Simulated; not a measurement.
# RuHf, a composed functional: a self-consistent calculation at fixed positions

Program: an electronic-structure code (development build), plane waves with its own PAW datasets. The cell is a known structure type with other elements put in, at an estimated volume. It was generated, and needn't be a real material.

## Input

Lengths are in Å, energies in eV and positions fractional. Keys for the starting density, mixing and convergence are left out.

```yaml
crystal:
  lattice:
    - [3.209611, 0.0, 0.0]
    - [0.0, 3.209611, 0.0]
    - [0.0, 0.0, 3.209611]
  atoms:
    - { symbol: Ru, position: [0.5, 0.5, 0.5] }
    - { symbol: Hf, position: [0.0, 0.0, 0.0] }
kpoints:
  mp_grid: { grid: [6, 6, 6], shift: [0.0, 0.0, 0.0] }
magnetization:
  spin_polarized: false
scf:
  occupations: { method: fermi_dirac, width: 0.0781 }
  lower_state_search: "off"
hamiltonian:
  pseudopotentials: { kind: paw }
  xc: { exchange: r2scan, correlation: pbesol }
basis:
  ecutwfc: 500
```

## Result

- Free energy: -21644.9727 eV per cell, -10822.4863 eV per atom (its zero depends on the PAW datasets)
- Energy extrapolated to zero smearing: -21644.9629 eV per cell
- Valence electrons: 42
- k-points at the start of the run: 20
- Spin: not polarised

Electrons near each atom are the smooth valence density's integral over a sphere (radii in Å: Ru 1.40, Hf 1.40). The spheres may overlap, only waves up to 11 Å⁻¹ are summed, and the values aren't ionic charges.

| Atom | Electrons |
|---|---|
| Ru 1 | 15.35 |
| Hf 2 | 24.17 |

Long-wave Fourier components of the smooth valence density, as its integral over the cell times exp(-iG·r), in electrons:

| h k l | d, Å | Re | Im |
|---|---|---|---|
| 0 0 1 | 3.210 | 7.87 | 0.00 |
| 0 1 0 | 3.210 | 7.87 | 0.00 |
| 1 0 0 | 3.210 | 7.87 | 0.00 |
| 0 1 1 | 2.269 | 20.9 | 0.00 |
| 0 1 -1 | 2.269 | 20.9 | 0.00 |
| 1 0 1 | 2.269 | 20.9 | 0.00 |
| 1 0 -1 | 2.269 | 20.9 | 0.00 |
| 1 1 0 | 2.269 | 20.9 | 0.00 |
| 1 -1 0 | 2.269 | 20.9 | 0.00 |
| 1 1 1 | 1.853 | 6.10 | 0.00 |
| 1 1 -1 | 1.853 | 6.10 | 0.00 |
| 1 -1 1 | 1.853 | 6.10 | 0.00 |
| 1 -1 -1 | 1.853 | 6.10 | 0.00 |
| 0 0 2 | 1.605 | 12.5 | 0.00 |

This state isn't known to be the ground state.
